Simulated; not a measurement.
# Na4S8Ga4, r2SCAN: a self-consistent calculation at fixed positions

Program: an electronic-structure code (development build), plane waves with its own PAW datasets. The cell is a known structure type with other elements put in, at an estimated volume. It was generated, and needn't be a real material.

## Input

Lengths are in Å, energies in eV and positions fractional. Keys for the starting density, mixing and convergence are left out.

```yaml
crystal:
  lattice:
    - [6.288674, 0.0, 0.0]
    - [0.0, 8.242304, 0.0]
    - [0.0, 0.0, 6.059912]
  atoms:
    - { symbol: Na, position: [0.5659, 0.8769, 0.0111] }
    - { symbol: Na, position: [0.4341, 0.1231, 0.5111] }
    - { symbol: Na, position: [0.9341, 0.3769, 0.5111] }
    - { symbol: Na, position: [0.0659, 0.6231, 0.0111] }
    - { symbol: S, position: [0.3847, 0.1649, 0.08] }
    - { symbol: S, position: [0.6153, 0.8351, 0.58] }
    - { symbol: S, position: [0.1153, 0.6649, 0.58] }
    - { symbol: S, position: [0.8847, 0.3351, 0.08] }
    - { symbol: S, position: [0.9636, 0.9136, 0.1584] }
    - { symbol: S, position: [0.0364, 0.0864, 0.6584] }
    - { symbol: S, position: [0.5364, 0.4136, 0.6584] }
    - { symbol: S, position: [0.4636, 0.5864, 0.1584] }
    - { symbol: Ga, position: [0.0633, 0.126, 0.0] }
    - { symbol: Ga, position: [0.9367, 0.874, 0.5] }
    - { symbol: Ga, position: [0.4367, 0.626, 0.5] }
    - { symbol: Ga, position: [0.5633, 0.374, 0.0] }
kpoints:
  mp_grid: { grid: [3, 3, 3], shift: [0.5, 0.5, 0.5] }
magnetization:
  spin_polarized: false
scf:
  occupations: { method: fermi_dirac, width: 0.1011 }
  lower_state_search: "off"
hamiltonian:
  pseudopotentials: { kind: paw }
  xc: r2scan
basis:
  ecutwfc: 500
```

## Result

- Free energy: -28376.0485 eV per cell, -1773.5030 eV per atom (its zero depends on the PAW datasets)
- Energy extrapolated to zero smearing: -28376.0485 eV per cell
- Valence electrons: 136
- k-points at the start of the run: 8
- Spin: not polarised

Electrons near each atom are the smooth valence density's integral over a sphere (radii in Å: Na 1.40, S 1.32, Ga 1.40). The spheres may overlap, only waves up to 11 Å⁻¹ are summed, and the values aren't ionic charges.

| Atom | Electrons |
|---|---|
| Na 1 | 8.40 |
| Na 2 | 8.40 |
| Na 3 | 8.40 |
| Na 4 | 8.40 |
| S 5 | 5.71 |
| S 6 | 5.71 |
| S 7 | 5.71 |
| S 8 | 5.71 |
| S 9 | 5.74 |
| S 10 | 5.74 |
| S 11 | 5.74 |
| S 12 | 5.74 |
| Ga 13 | 13.12 |
| Ga 14 | 13.12 |
| Ga 15 | 13.12 |
| Ga 16 | 13.12 |

Long-wave Fourier components of the smooth valence density, as the integral over the cell of the density times exp(-iG·r), in electrons:

| h k l | d, Å | Re | Im |
|---|---|---|---|
| 1 1 0 | 5.000 | 16.4 | 0.00 |
| 1 -1 0 | 5.000 | 16.4 | 0.00 |
| 0 1 1 | 4.882 | 1.84 | -18.0 |
| 0 1 -1 | 4.882 | -1.84 | -18.0 |
| 1 1 1 | 3.857 | 0.65 | -5.44 |
| 1 1 -1 | 3.857 | -0.65 | -5.44 |
| 1 -1 1 | 3.857 | 0.65 | -5.44 |
| 1 -1 -1 | 3.857 | -0.65 | -5.44 |
| 1 2 0 | 3.447 | -36.7 | 0.00 |
| 1 -2 0 | 3.447 | 36.7 | 0.00 |
| 2 0 0 | 3.144 | 56.1 | 0.00 |
| 0 0 2 | 3.030 | 64.1 | -23.2 |
| 1 2 1 | 2.996 | 9.59 | -46.3 |
| 1 2 -1 | 2.996 | -9.59 | -46.3 |

This state isn't known to be the ground state.
